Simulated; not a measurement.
# Rb2Cl6Bi, a composed functional: a self-consistent calculation at fixed positions

Program: an electronic-structure code (development build), plane waves with its own PAW datasets. The cell is a known structure type with other elements put in, then strained and with its atoms displaced. It was generated, and needn't be a real material.

## Input

Lengths are in Å, energies in eV and positions fractional. Keys for the starting density, mixing and convergence are left out.

```yaml
crystal:
  lattice:
    - [-0.015219, 5.359865, 5.285348]
    - [5.440496, -0.0536, 5.323728]
    - [5.338506, 5.296255, 0.048391]
  atoms:
    - { symbol: Rb, position: [0.244204, 0.300247, 0.220333] }
    - { symbol: Rb, position: [0.740051, 0.771378, 0.730246] }
    - { symbol: Cl, position: [0.748157, 0.227729, 0.207201] }
    - { symbol: Cl, position: [0.250443, 0.788616, 0.215696] }
    - { symbol: Cl, position: [0.178868, 0.78449, 0.831128] }
    - { symbol: Cl, position: [0.786997, 0.218511, 0.755368] }
    - { symbol: Cl, position: [0.201819, 0.207402, 0.783846] }
    - { symbol: Cl, position: [0.753112, 0.771323, 0.239425] }
    - { symbol: Bi, position: [0.021831, 4.9e-05, 0.969156] }
kpoints:
  mp_grid: { grid: [3, 3, 3], shift: [0.0, 0.5, 0.0] }
magnetization:
  spin_polarized: false
scf:
  occupations: { method: fermi_dirac }
  lower_state_search: "off"
hamiltonian:
  pseudopotentials: { kind: paw }
  xc:
    exchange: { pbe: { weight: 1.0, kappa: 1.039, mu: 0.1728 } }
    correlation: pbesol
basis:
  ecutwfc: 420
```

## Result

- Free energy: -25278.5309 eV per cell, -2808.7257 eV per atom (its zero depends on the PAW datasets)
- Energy extrapolated to zero smearing: -25278.4736 eV per cell
- Valence electrons: 75
- k-points at the start of the run: 14
- Spin: not polarised

Electrons near each atom are the smooth valence density's integral over a sphere (radii in Å: Rb 1.40, Cl 1.28, Bi 1.40). The spheres may overlap, only waves up to 11 Å⁻¹ are summed, and the values aren't ionic charges.

| Atom | Electrons |
|---|---|
| Rb 1 | 7.43 |
| Rb 2 | 7.42 |
| Cl 3 | 6.24 |
| Cl 4 | 6.23 |
| Cl 5 | 6.80 |
| Cl 6 | 6.29 |
| Cl 7 | 6.58 |
| Cl 8 | 6.22 |
| Bi 9 | 13.87 |

Long-wave Fourier components of the smooth valence density, as its integral over the cell times exp(-iG·r), in electrons:

| h k l | d, Å | Re | Im |
|---|---|---|---|
| 0 1 0 | 6.244 | 18.3 | 0.34 |
| 1 0 0 | 6.184 | 17.8 | -0.65 |
| 1 1 1 | 6.163 | 20.3 | 1.28 |
| 0 0 1 | 6.088 | 20.1 | 1.47 |
| 0 1 1 | 5.396 | 11.7 | 5.39 |
| 1 0 1 | 5.354 | 10.1 | 0.27 |
| 1 1 0 | 5.280 | 10.6 | -0.93 |
| 1 -1 0 | 3.843 | 12.1 | 0.87 |
| 1 2 1 | 3.805 | 12.6 | -4.63 |
| 2 1 1 | 3.763 | 11.6 | 1.41 |
| 1 1 2 | 3.760 | 13.0 | 4.25 |
| 0 1 -1 | 3.755 | 10.9 | -5.25 |
| 1 0 -1 | 3.743 | 12.8 | -10.4 |
| 0 2 1 | 3.279 | 8.90 | 2.57 |

This state isn't known to be the ground state.
